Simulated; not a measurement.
# Ni2F4, r2SCAN: a self-consistent calculation at fixed positions

Program: an electronic-structure code (development build), plane waves with its own PAW datasets. The cell matches entry 9007538 of the Crystallography Open Database, at 0.983 times its volume per atom.

## Input

Lengths are in Å, energies in eV and positions fractional. Keys for the starting density, mixing and convergence are left out.

```yaml
crystal:
  lattice:
    - [4.62357335, 0.0, 0.0]
    - [0.0, 4.62357335, 0.0]
    - [0.0, 0.0, 3.06640619]
  atoms:
    - { symbol: Ni, position: [0.0, 0.0, 0.0] }
    - { symbol: Ni, position: [0.5, 0.5, 0.5] }
    - { symbol: F, position: [0.3012, 0.3012, 0.0] }
    - { symbol: F, position: [0.1988, 0.8012, 0.5] }
    - { symbol: F, position: [0.6988, 0.6988, 0.0] }
    - { symbol: F, position: [0.8012, 0.1988, 0.5] }
kpoints:
  mp_grid: { grid: [4, 4, 6], shift: [0.5, 0.5, 0.0] }
magnetization:
  spin_polarized: false
scf:
  occupations: { method: gaussian, width: 0.2026 }
  lower_state_search: "off"
hamiltonian:
  pseudopotentials: { kind: paw }
  xc: r2scan
basis:
  ecutwfc: 500
```

## Result

- Free energy: -14928.2628 eV per cell, -2488.0438 eV per atom (its zero depends on the PAW datasets)
- Energy extrapolated to zero smearing: -14928.1997 eV per cell
- Valence electrons: 64
- k-points at the start of the run: 12
- Spin: not polarised

Electrons near each atom are the smooth valence density's integral over a sphere (radii in Å: Ni 1.38, F 0.96). The spheres may overlap, only waves up to 11 Å⁻¹ are summed, and the values aren't ionic charges.

| Atom | Electrons |
|---|---|
| Ni 1 | 17.72 |
| Ni 2 | 17.72 |
| F 3 | 6.73 |
| F 4 | 6.73 |
| F 5 | 6.73 |
| F 6 | 6.73 |

Long-wave Fourier components of the smooth valence density, as its integral over the cell times exp(-iG·r), in electrons:

| h k l | d, Å | Re | Im |
|---|---|---|---|
| 1 1 0 | 3.269 | 30.1 | 0.00 |
| 1 -1 0 | 3.269 | 30.1 | 0.00 |
| 0 1 1 | 2.555 | 18.6 | 0.00 |
| 0 1 -1 | 2.555 | 18.6 | 0.00 |
| 1 0 1 | 2.555 | 18.6 | 0.00 |
| 1 0 -1 | 2.555 | 18.6 | 0.00 |
| 0 2 0 | 2.312 | 8.82 | 0.00 |
| 2 0 0 | 2.312 | 8.82 | 0.00 |
| 1 1 1 | 2.237 | -16.0 | 0.00 |
| 1 1 -1 | 2.237 | -16.0 | 0.00 |
| 1 -1 1 | 2.237 | 16.0 | 0.00 |
| 1 -1 -1 | 2.237 | 16.0 | 0.00 |
| 1 2 0 | 2.068 | 9.42 | 0.00 |
| 1 -2 0 | 2.068 | -9.42 | 0.00 |

This state isn't known to be the ground state.
